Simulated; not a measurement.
# S2NaCr, PBE: a self-consistent calculation at fixed positions

Program: an electronic-structure code (development build), plane waves with its own PAW datasets. The cell is strained, with displaced atoms. It was generated, and needn't be a real material.

## Input

Lengths are in Å, energies in eV and positions fractional. Keys for the starting density, mixing and convergence are left out.

```yaml
crystal:
  lattice:
    - [3.55722, -0.056701, 0.027632]
    - [-1.743625, 1.033806, 6.608062]
    - [1.827715, -3.089317, 0.020743]
  atoms:
    - { symbol: S, position: [0.215195, 0.803025, 0.261777] }
    - { symbol: S, position: [0.62603, 0.215136, 0.824115] }
    - { symbol: Na, position: [0.556201, 0.482847, 0.405162] }
    - { symbol: Cr, position: [0.029559, 0.007826, 0.963245], spin: 3.0 }
kpoints:
  mp_grid: { grid: [6, 3, 6], shift: [0.0, 0.0, 0.0] }
magnetization:
  spin_polarized: true
scf:
  occupations: { method: fermi_dirac }
hamiltonian:
  pseudopotentials: { kind: paw }
  xc: pbe
basis:
  ecutwfc: 420
```

## Result

- Free energy: -6671.1933 eV per cell, -1667.7983 eV per atom (its zero depends on the PAW datasets)
- Energy extrapolated to zero smearing: -6671.1889 eV per cell
- Valence electrons: 35
- k-points at the start of the run: 56
- Spin: collinear
- Total spin moment of the cell: about 3.0 μB

Electrons near each atom are the smooth valence density's integral over a sphere (radii in Å: S 1.32, Na 1.40, Cr 1.40). The spheres may overlap, only waves up to 11 Å⁻¹ are summed, and the values aren't ionic charges. The spin moments are the program's own, from other spheres that don't overlap.

| Atom | Electrons | Spin moment, μB |
|---|---|---|
| S 1 | 5.40 | -0.05 |
| S 2 | 5.53 | -0.01 |
| Na 3 | 8.43 | 0.00 |
| Cr 4 | 13.43 | 2.49 |

Long-wave Fourier components of the smooth valence density, as the integral over the cell of the density times exp(-iG·r), in electrons:

| h k l | d, Å | Re | Im |
|---|---|---|---|
| 0 1 0 | 6.623 | 7.27 | -1.67 |
| 0 2 0 | 3.312 | 11.3 | 1.12 |
| 1 -1 1 | 3.073 | 1.79 | -0.33 |
| 0 0 1 | 3.026 | 4.65 | -1.89 |
| 1 0 0 | 3.003 | 1.58 | -0.11 |
| 1 0 1 | 2.988 | 10.6 | 0.79 |
| 0 1 -1 | 2.921 | 10.2 | -6.64 |
| 1 -1 0 | 2.892 | 10.7 | -6.91 |
| 1 -2 1 | 2.622 | 18.1 | 2.58 |
| 0 1 1 | 2.610 | 16.9 | 4.32 |
| 1 1 0 | 2.601 | 17.3 | -2.06 |
| 1 1 1 | 2.472 | 1.21 | -2.33 |
| 0 2 -1 | 2.420 | -0.27 | -0.72 |
| 1 -2 0 | 2.398 | 2.17 | 1.97 |

This state isn't known to be the ground state.
